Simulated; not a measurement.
# Ge2Ag2La2, PBE: a self-consistent calculation at fixed positions

Program: an electronic-structure code (development build), plane waves with its own PAW datasets. The cell is a slab in vacuum. It was generated, and needn't be a real material.

## Input

Lengths are in Å, energies in eV and positions fractional. Keys for the starting density, mixing and convergence are left out.

```yaml
crystal:
  lattice:
    - [9.407666, 0.0, 0.0]
    - [1.296201, 4.493899, 0.0]
    - [0.0, 0.0, 14.76595]
  atoms:
    - { symbol: Ge, position: [0.598403, 0.525956, 0.078688] }
    - { symbol: Ge, position: [0.080487, 0.691294, 0.013355] }
    - { symbol: Ag, position: [0.200747, 0.67197, 0.227641] }
    - { symbol: Ag, position: [0.639271, 0.915992, 0.156298] }
    - { symbol: La, position: [0.894746, 0.289082, 0.183666] }
    - { symbol: La, position: [0.299339, 0.121642, 0.07289] }
kpoints:
  mp_grid: { grid: [2, 4, 1], shift: [0.0, 0.0, 0.0] }
magnetization:
  spin_polarized: false
scf:
  occupations: { method: fermi_dirac }
  lower_state_search: "off"
hamiltonian:
  pseudopotentials: { kind: paw }
  xc: pbe
basis:
  ecutwfc: 420
```

## Result

- Free energy: -36267.8042 eV per cell, -6044.6340 eV per atom (its zero depends on the PAW datasets)
- Energy extrapolated to zero smearing: -36267.6877 eV per cell
- Valence electrons: 88
- k-points at the start of the run: 6
- Spin: not polarised

Electrons near each atom are the smooth valence density's integral over a sphere (radii in Å: Ge 1.40, Ag 1.40, La 1.40). The spheres may overlap, only waves up to 11 Å⁻¹ are summed, and the values aren't ionic charges.

| Atom | Electrons |
|---|---|
| Ge 1 | 12.86 |
| Ge 2 | 12.55 |
| Ag 3 | 17.90 |
| Ag 4 | 18.13 |
| La 5 | 8.10 |
| La 6 | 8.12 |

Long-wave Fourier components of the smooth valence density, as the integral over the cell of the density times exp(-iG·r), in electrons:

| h k l | d, Å | Re | Im |
|---|---|---|---|
| 0 0 1 | 14.766 | 52.4 | -55.7 |
| 1 0 0 | 9.039 | -0.70 | -5.34 |
| 1 0 1 | 7.709 | -4.17 | 3.21 |
| 1 0 -1 | 7.709 | -1.78 | -2.84 |
| 0 0 2 | 7.383 | -4.20 | -48.1 |
| 1 0 2 | 5.718 | 9.05 | 13.1 |
| 1 0 -2 | 5.718 | -11.2 | -11.6 |
| 0 0 3 | 4.922 | -15.3 | -8.25 |
| 1 1 0 | 4.559 | 3.04 | 10.8 |
| 2 0 0 | 4.520 | -9.36 | -35.5 |
| 0 1 0 | 4.494 | -6.54 | 23.7 |
| 1 1 1 | 4.356 | 4.21 | 1.10 |
| 1 1 -1 | 4.356 | -7.49 | 6.01 |
| 1 0 3 | 4.323 | 25.2 | 1.02 |

This state isn't known to be the ground state.
